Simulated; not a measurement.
# Cu2Ga2Se4, PBE: a self-consistent calculation at fixed positions

Program: an electronic-structure code (development build), plane waves with its own PAW datasets. The cell is a known structure type with other elements put in, then strained and with its atoms displaced. It was generated, and needn't be a real material.

## Input

Lengths are in Å, energies in eV and positions fractional. Keys for the starting density, mixing and convergence are left out.

```yaml
crystal:
  lattice:
    - [0.088335, 5.54781, -0.124155]
    - [5.284222, 0.088335, -0.02825]
    - [2.713942, 2.939651, -5.533564]
  atoms:
    - { symbol: Cu, position: [0.016085, 0.000241, 0.007523] }
    - { symbol: Cu, position: [0.739662, 0.259326, 0.501151] }
    - { symbol: Ga, position: [0.513804, 0.518553, 0.981229] }
    - { symbol: Ga, position: [0.270046, 0.757353, 0.497676] }
    - { symbol: Se, position: [0.369244, 0.40135, 0.753898] }
    - { symbol: Se, position: [0.591094, 0.121263, 0.272421] }
    - { symbol: Se, position: [0.881575, 0.853631, 0.739996] }
    - { symbol: Se, position: [0.141253, 0.613638, 0.255217] }
kpoints:
  mp_grid: { grid: [4, 4, 4], shift: [0.5, 0.5, 0.5] }
magnetization:
  spin_polarized: false
scf:
  occupations: { method: fermi_dirac }
  lower_state_search: "off"
hamiltonian:
  pseudopotentials: { kind: paw }
  xc: pbe
basis:
  ecutwfc: 420
```

## Result

- Free energy: -42694.5924 eV per cell, -5336.8241 eV per atom (its zero depends on the PAW datasets)
- Energy extrapolated to zero smearing: -42694.5924 eV per cell
- Valence electrons: 128
- k-points at the start of the run: 32
- Spin: not polarised

Electrons near each atom are the smooth valence density's integral over a sphere (radii in Å: Cu 1.40, Ga 1.40, Se 1.40). The spheres may overlap, only waves up to 11 Å⁻¹ are summed, and the values aren't ionic charges.

| Atom | Electrons |
|---|---|
| Cu 1 | 18.59 |
| Cu 2 | 18.73 |
| Ga 3 | 12.57 |
| Ga 4 | 12.76 |
| Se 5 | 15.40 |
| Se 6 | 15.40 |
| Se 7 | 15.38 |
| Se 8 | 15.27 |

Long-wave Fourier components of the smooth valence density, as its integral over the cell times exp(-iG·r), in electrons:

| h k l | d, Å | Re | Im |
|---|---|---|---|
| 0 0 1 | 5.453 | -3.06 | 0.56 |
| 1 0 1 | 5.031 | 6.03 | -6.98 |
| 1 0 0 | 4.854 | 1.41 | 1.38 |
| 0 1 1 | 4.771 | 1.67 | 2.99 |
| 0 1 0 | 4.737 | 2.38 | -2.32 |
| 1 1 1 | 3.887 | 0.13 | -1.28 |
| 1 -1 0 | 3.763 | 0.05 | -2.32 |
| 1 1 2 | 3.223 | 47.3 | -49.2 |
| 1 -1 1 | 3.132 | 48.9 | 44.6 |
| 1 1 0 | 3.110 | 45.8 | 39.3 |
| 1 0 2 | 3.103 | 5.49 | 1.35 |
| 1 -1 -1 | 3.064 | 49.4 | -43.4 |
| 0 1 2 | 3.008 | 10.6 | -9.80 |
| 0 1 -1 | 2.982 | 7.18 | 10.3 |

This state isn't known to be the ground state.
